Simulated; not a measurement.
# Au2Sn2, r2SCAN: a self-consistent calculation at fixed positions

Program: an electronic-structure code (development build), plane waves with its own PAW datasets. The cell matches entry 9008883 of the Crystallography Open Database, at 1.037 times its volume per atom.

## Input

Lengths are in Å, energies in eV and positions fractional. Keys for the starting density, mixing and convergence are left out.

```yaml
crystal:
  lattice:
    - [4.36709189, 0.0, 0.0]
    - [-2.18354594, 3.78200888, 0.0]
    - [0.0, 0.0, 5.57983553]
  atoms:
    - { symbol: Au, position: [0.0, 0.0, 0.0] }
    - { symbol: Au, position: [0.0, 0.0, 0.5] }
    - { symbol: Sn, position: [0.33333, 0.66667, 0.25] }
    - { symbol: Sn, position: [0.66666, 0.33333, 0.75] }
kpoints:
  mp_grid: { grid: [5, 5, 3], shift: [0.0, 0.0, 0.5] }
magnetization:
  spin_polarized: false
scf:
  occupations: { method: fermi_dirac }
  lower_state_search: "off"
hamiltonian:
  pseudopotentials: { kind: paw }
  xc: r2scan
basis:
  ecutwfc: 500
```

## Result

- Free energy: -38404.8940 eV per cell, -9601.2235 eV per atom (its zero depends on the PAW datasets)
- Energy extrapolated to zero smearing: -38404.8786 eV per cell
- Valence electrons: 66
- k-points at the start of the run: 10
- Spin: not polarised

Electrons near each atom are the smooth valence density's integral over a sphere (radii in Å: Au 1.40, Sn 1.40). The spheres may overlap, only waves up to 11 Å⁻¹ are summed, and the values aren't ionic charges.

| Atom | Electrons |
|---|---|
| Au 1 | 17.95 |
| Au 2 | 17.95 |
| Sn 3 | 12.17 |
| Sn 4 | 12.17 |

Long-wave Fourier components of the smooth valence density, as its integral over the cell times exp(-iG·r), in electrons:

| h k l | d, Å | Re | Im |
|---|---|---|---|
| 0 1 0 | 3.782 | 18.1 | 0.00 |
| 1 -1 0 | 3.782 | 18.1 | 0.00 |
| 1 0 0 | 3.782 | 18.1 | 0.00 |
| 0 1 1 | 3.131 | 14.6 | 0.00 |
| 0 1 -1 | 3.131 | -14.6 | 0.00 |
| 1 -1 1 | 3.131 | 14.6 | 0.00 |
| 1 -1 -1 | 3.131 | -14.6 | 0.00 |
| 1 0 1 | 3.131 | -14.6 | 0.00 |
| 1 0 -1 | 3.131 | 14.6 | 0.00 |
| 0 0 2 | 2.790 | 6.75 | 0.00 |
| 0 1 2 | 2.245 | 22.9 | 0.00 |
| 0 1 -2 | 2.245 | 22.9 | 0.00 |
| 1 -1 2 | 2.245 | 22.9 | 0.00 |
| 1 -1 -2 | 2.245 | 22.9 | 0.00 |

This state isn't known to be the ground state.
